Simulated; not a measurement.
# SeNH2, B3LYP: a self-consistent calculation at fixed positions

Program: an electronic-structure code (development build), plane waves with its own PAW datasets. The system is an isolated atom, molecule or cluster in a periodic box.

## Input

Lengths are in Å, energies in eV and positions fractional. Keys for the starting density, mixing and convergence are left out.

```yaml
crystal:
  lattice:
    - [8.866326, 0.0, 0.0]
    - [0.0, 8.393034, 0.0]
    - [0.0, 0.0, 10.427961]
  atoms:
    - { symbol: Se, position: [0.58358915, 0.511306536, 0.5330784], spin: 0.0 }
    - { symbol: "N", position: [0.41641085, 0.553415591, 0.423922349], spin: 1.0 }
    - { symbol: H, position: [0.486816593, 0.446584409, 0.644834881], spin: 0.0 }
    - { symbol: H, position: [0.422166432, 0.468016296, 0.355165119], spin: 0.0 }
kpoints:
  mp_grid: { grid: [1, 1, 1], shift: [0, 0, 0] }
magnetization:
  spin_polarized: true
scf:
  occupations: { method: gaussian, width: 0.0605 }
hamiltonian:
  pseudopotentials: { kind: paw }
  xc: b3lyp
basis:
  ecutwfc: 420
```

## Result

- Free energy: -5894.3878 eV per cell, -1473.5970 eV per atom (its zero depends on the PAW datasets)
- Valence electrons: 23
- k-points at the start of the run: 1
- Spin: collinear
- Total spin moment of the cell: about 1.0 μB

Electrons near each atom are the smooth valence density's integral over a sphere (radii in Å: Se 1.40, N 1.02, H 0.66). The spheres may overlap, only waves up to 11 Å⁻¹ are summed, and the values aren't ionic charges. The spin moments are the program's own, from other spheres that don't overlap.

| Atom | Electrons | Spin moment, μB |
|---|---|---|
| Se 1 | 15.18 | 0.01 |
| N 2 | 4.82 | 0.22 |
| H 3 | 0.65 | 0.04 |
| H 4 | 0.98 | 0.00 |

Long-wave Fourier components of the smooth valence density, as its integral over the cell times exp(-iG·r), in electrons:

| h k l | d, Å | Re | Im |
|---|---|---|---|
| 0 0 1 | 10.428 | -20.6 | 0.95 |
| 1 0 0 | 8.866 | -18.9 | 4.64 |
| 0 1 0 | 8.393 | -21.2 | 2.29 |
| 1 0 1 | 6.755 | 14.1 | -5.65 |
| 1 0 -1 | 6.755 | 19.8 | -3.87 |
| 0 1 1 | 6.538 | 19.6 | -3.11 |
| 0 1 -1 | 6.538 | 18.5 | -1.15 |
| 1 1 0 | 6.095 | 17.8 | -6.32 |
| 1 -1 0 | 6.095 | 17.3 | -2.68 |
| 1 1 1 | 5.262 | -13.8 | 6.75 |
| 1 1 -1 | 5.262 | -18.1 | 5.87 |
| 1 -1 1 | 5.262 | -12.4 | 4.25 |
| 1 -1 -1 | 5.262 | -18.6 | 1.52 |
| 0 0 2 | 5.214 | 15.0 | -2.01 |

This state isn't known to be the ground state.
